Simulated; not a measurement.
# Ge2SmNi2, r2SCAN: a self-consistent calculation at fixed positions

Program: an electronic-structure code (development build), plane waves with its own PAW datasets. The cell is a known structure type with other elements put in, at an estimated volume. It was generated, and needn't be a real material.

## Input

Lengths are in Å, energies in eV and positions fractional. Keys for the starting density, mixing and convergence are left out.

```yaml
crystal:
  lattice:
    - [0.0, 4.170454, 0.0]
    - [4.170454, 0.0, 0.0]
    - [2.085227, 2.085227, -4.784062]
  atoms:
    - { symbol: Ge, position: [0.38, 0.38, 0.24] }
    - { symbol: Ge, position: [0.62, 0.62, 0.76] }
    - { symbol: Sm, position: [0.0, 0.0, 0.0] }
    - { symbol: Ni, position: [0.75, 0.25, 0.5] }
    - { symbol: Ni, position: [0.25, 0.75, 0.5] }
kpoints:
  mp_grid: { grid: [5, 5, 4], shift: [0.5, 0.5, 0.0] }
magnetization:
  spin_polarized: false
scf:
  occupations: { method: fermi_dirac }
  lower_state_search: standard
hamiltonian:
  pseudopotentials: { kind: paw }
  xc: r2scan
basis:
  ecutwfc: 500
```

## Result

- Free energy: -28552.6186 eV per cell, -5710.5237 eV per atom (its zero depends on the PAW datasets)
- Energy extrapolated to zero smearing: -28552.4940 eV per cell
- Valence electrons: 80
- k-points at the start of the run: 51 (the crystal's symmetry wasn't imposed)
- Spin: not polarised

Electrons near each atom are the smooth valence density's integral over a sphere (radii in Å: Ge 1.40, Sm 1.40, Ni 1.38). The spheres may overlap, only waves up to 11 Å⁻¹ are summed, and the values aren't ionic charges.

| Atom | Electrons |
|---|---|
| Ge 1 | 13.41 |
| Ge 2 | 13.41 |
| Sm 3 | 13.76 |
| Ni 4 | 17.83 |
| Ni 5 | 17.83 |

Long-wave Fourier components of the smooth valence density, as its integral over the cell times exp(-iG·r), in electrons:

| h k l | d, Å | Re | Im |
|---|---|---|---|
| 0 0 1 | 4.784 | -18.4 | 0.00 |
| 0 1 0 | 3.823 | -5.39 | 0.00 |
| 0 1 1 | 3.823 | -5.39 | 0.00 |
| 1 0 0 | 3.823 | -5.38 | 0.00 |
| 1 0 1 | 3.823 | -5.38 | 0.00 |
| 1 1 1 | 2.949 | 0.57 | 0.00 |
| 1 -1 0 | 2.949 | 0.57 | 0.00 |
| 0 1 2 | 2.533 | 18.3 | 0.00 |
| 0 1 -1 | 2.533 | 18.3 | 0.00 |
| 1 0 2 | 2.533 | 18.3 | 0.00 |
| 1 0 -1 | 2.533 | 18.3 | 0.00 |
| 1 1 0 | 2.510 | 32.9 | 0.00 |
| 1 1 2 | 2.510 | 32.9 | 0.00 |
| 1 -1 1 | 2.510 | 32.9 | 0.00 |

This state isn't known to be the ground state.
